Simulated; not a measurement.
# I6Y2, r2SCAN: a self-consistent calculation at fixed positions

Program: an electronic-structure code (development build), plane waves with its own PAW datasets. The cell is disordered. It was generated, and needn't be a real material.

## Input

Lengths are in Å, energies in eV and positions fractional. Keys for the starting density, mixing and convergence are left out.

```yaml
crystal:
  lattice:
    - [6.94865, -0.250308, -1.061175]
    - [-0.351917, 7.000449, -0.742382]
    - [-0.253381, -1.162404, 7.835194]
  atoms:
    - { symbol: I, position: [0.235848, 0.221001, 0.674918] }
    - { symbol: I, position: [0.392603, 0.709122, 0.724147] }
    - { symbol: I, position: [0.420863, 0.703941, 0.293496] }
    - { symbol: I, position: [0.608655, 0.193905, 0.444785] }
    - { symbol: I, position: [0.59585, 0.156702, 0.001669] }
    - { symbol: I, position: [0.964519, 0.560812, 0.41876] }
    - { symbol: "Y", position: [0.882659, 0.54585, 0.874849] }
    - { symbol: "Y", position: [0.120476, 0.111863, 0.13319] }
kpoints:
  mp_grid: { grid: [3, 3, 3], shift: [0.0, 0.0, 0.5] }
magnetization:
  spin_polarized: false
scf:
  occupations: { method: fermi_dirac, width: 0.1453 }
  lower_state_search: "off"
hamiltonian:
  pseudopotentials: { kind: paw }
  xc: r2scan
basis:
  ecutwfc: 500
```

## Result

- Free energy: -52888.3947 eV per cell, -6611.0493 eV per atom (its zero depends on the PAW datasets)
- Energy extrapolated to zero smearing: -52888.1099 eV per cell
- Valence electrons: 124
- k-points at the start of the run: 14
- Spin: not polarised

Electrons near each atom are the smooth valence density's integral over a sphere (radii in Å: I 1.40, Y 1.40). The spheres may overlap, only waves up to 11 Å⁻¹ are summed, and the values aren't ionic charges.

| Atom | Electrons |
|---|---|
| I 1 | 15.01 |
| I 2 | 15.01 |
| I 3 | 15.00 |
| I 4 | 15.02 |
| I 5 | 15.03 |
| I 6 | 15.01 |
| Y 7 | 8.45 |
| Y 8 | 8.46 |

Long-wave Fourier components of the smooth valence density, as the integral over the cell of the density times exp(-iG·r), in electrons:

| h k l | d, Å | Re | Im |
|---|---|---|---|
| 0 0 1 | 7.523 | -13.8 | 0.85 |
| 1 0 0 | 6.876 | -20.5 | -10.4 |
| 0 1 0 | 6.780 | -7.61 | -9.99 |
| 0 1 -1 | 5.869 | 9.65 | -2.68 |
| 1 0 -1 | 5.669 | -12.6 | 7.54 |
| 1 -1 0 | 5.140 | -27.4 | -2.08 |
| 1 0 1 | 4.636 | 10.2 | 5.53 |
| 1 1 -1 | 4.587 | 0.91 | 8.35 |
| 1 1 0 | 4.566 | -6.76 | -3.08 |
| 0 1 1 | 4.481 | 17.5 | -6.64 |
| 1 -1 1 | 4.351 | 5.23 | 8.94 |
| 1 -1 -1 | 4.145 | 5.91 | -11.5 |
| 0 0 2 | 3.761 | -1.81 | 10.3 |
| 0 1 -2 | 3.736 | 22.5 | -9.11 |

This state isn't known to be the ground state.
